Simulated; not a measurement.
# CaAl2Pb2, a composed functional: a self-consistent calculation at fixed positions

Program: an electronic-structure code (development build), plane waves with its own PAW datasets. The cell is a known structure type with other elements put in, at an estimated volume. It was generated, and needn't be a real material.

## Input

Lengths are in Å, energies in eV and positions fractional. Keys for the starting density, mixing and convergence are left out.

```yaml
crystal:
  lattice:
    - [2.267922, 3.928151, 0.0]
    - [-2.267922, 3.928151, 0.0]
    - [0.0, 0.0, 7.84712]
  atoms:
    - { symbol: Ca, position: [0.0, 0.0, 0.0] }
    - { symbol: Al, position: [0.3333, 0.3334, 0.63] }
    - { symbol: Al, position: [0.6667, 0.6666, 0.37] }
    - { symbol: Pb, position: [0.3333, 0.3334, 0.27] }
    - { symbol: Pb, position: [0.6667, 0.6666, 0.73] }
kpoints:
  mp_grid: { grid: [3, 3, 1], shift: [0, 0, 0] }
magnetization:
  spin_polarized: false
scf:
  occupations: { method: fermi_dirac }
hamiltonian:
  pseudopotentials: { kind: paw }
  xc:
    exchange: pbe
    correlation: pbe
    exx: { coeff: 0.188, omega: 0.304 }
basis:
  ecutwfc: 420
```

## Result

The hybrid ran on the mesh above. Its free energy and density were then corrected to a 5×5×3 mesh, by adding the change that a PBE run showed between the two meshes.

- Free energy: -26711.4357 eV per cell, -5342.2871 eV per atom (its zero depends on the PAW datasets)
- Valence electrons: 44
- k-points at the start of the run: 4
- Spin: not polarised

Electrons near each atom are the smooth valence density's integral over a sphere (radii in Å: Ca 1.40, Al 1.40, Pb 1.40). The spheres may overlap, only waves up to 11 Å⁻¹ are summed, and the values aren't ionic charges.

| Atom | Electrons |
|---|---|
| Ca 1 | 8.31 |
| Al 2 | 1.96 |
| Al 3 | 1.96 |
| Pb 4 | 12.29 |
| Pb 5 | 12.29 |

Long-wave Fourier components of the smooth valence density, as its integral over the cell times exp(-iG·r), in electrons:

| h k l | d, Å | Re | Im |
|---|---|---|---|
| 0 0 1 | 7.847 | 2.47 | 0.00 |
| 0 1 0 | 3.928 | -3.97 | 0.00 |
| 1 1 0 | 3.928 | -3.95 | 0.00 |
| 1 0 0 | 3.928 | -3.95 | 0.00 |
| 0 0 2 | 3.924 | -11.9 | 0.00 |
| 0 1 1 | 3.513 | -6.12 | 0.00 |
| 0 1 -1 | 3.513 | 21.8 | 0.00 |
| 1 1 1 | 3.513 | 21.8 | 0.00 |
| 1 1 -1 | 3.513 | -6.13 | 0.00 |
| 1 0 1 | 3.513 | -6.13 | 0.00 |
| 1 0 -1 | 3.513 | 21.8 | 0.00 |
| 0 1 2 | 2.776 | 14.3 | 0.00 |
| 0 1 -2 | 2.776 | 9.44 | 0.00 |
| 1 0 2 | 2.776 | 14.3 | 0.00 |

This state isn't known to be the ground state.
